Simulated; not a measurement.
# Tl3Y, PBE: a self-consistent calculation at fixed positions

Program: an electronic-structure code (development build), plane waves with its own PAW datasets. The cell matches entry 1540062 of the Crystallography Open Database, at 1.000 times its volume per atom.

## Input

Lengths are in Å, energies in eV and positions fractional. Keys for the starting density, mixing and convergence are left out.

```yaml
crystal:
  lattice:
    - [4.67753, 0.0, 0.0]
    - [0.0, 4.67753, 0.0]
    - [0.0, 0.0, 4.67753]
  atoms:
    - { symbol: Tl, position: [0.0, 0.5, 0.5] }
    - { symbol: Tl, position: [0.5, 0.0, 0.5] }
    - { symbol: Tl, position: [0.5, 0.5, 0.0] }
    - { symbol: "Y", position: [0.0, 0.0, 0.0] }
kpoints:
  mp_grid: { grid: [4, 4, 4], shift: [0.0, 0.0, 0.0] }
magnetization:
  spin_polarized: false
scf:
  occupations: { method: fermi_dirac }
  lower_state_search: "off"
hamiltonian:
  pseudopotentials: { kind: paw }
  xc: pbe
basis:
  ecutwfc: 420
```

## Result

- Free energy: -38182.1398 eV per cell, -9545.5350 eV per atom (its zero depends on the PAW datasets)
- Energy extrapolated to zero smearing: -38182.1102 eV per cell
- Valence electrons: 50
- k-points at the start of the run: 10
- Spin: not polarised

Electrons near each atom are the smooth valence density's integral over a sphere (radii in Å: Tl 1.40, Y 1.40). The spheres may overlap, only waves up to 11 Å⁻¹ are summed, and the values aren't ionic charges.

| Atom | Electrons |
|---|---|
| Tl 1 | 11.36 |
| Tl 2 | 11.36 |
| Tl 3 | 11.36 |
| Y 4 | 8.84 |

Long-wave Fourier components of the smooth valence density, as its integral over the cell times exp(-iG·r), in electrons:

| h k l | d, Å | Re | Im |
|---|---|---|---|
| 0 0 1 | 4.678 | -2.07 | 0.00 |
| 0 1 0 | 4.678 | -2.07 | 0.00 |
| 1 0 0 | 4.678 | -2.07 | 0.00 |
| 0 1 1 | 3.308 | -1.91 | 0.00 |
| 0 1 -1 | 3.308 | -1.91 | 0.00 |
| 1 0 1 | 3.308 | -1.91 | 0.00 |
| 1 0 -1 | 3.308 | -1.91 | 0.00 |
| 1 1 0 | 3.308 | -1.91 | 0.00 |
| 1 -1 0 | 3.308 | -1.91 | 0.00 |
| 1 1 1 | 2.701 | 22.8 | 0.00 |
| 1 1 -1 | 2.701 | 22.8 | 0.00 |
| 1 -1 1 | 2.701 | 22.8 | 0.00 |
| 1 -1 -1 | 2.701 | 22.8 | 0.00 |
| 0 0 2 | 2.339 | 18.6 | 0.00 |

This state isn't known to be the ground state.
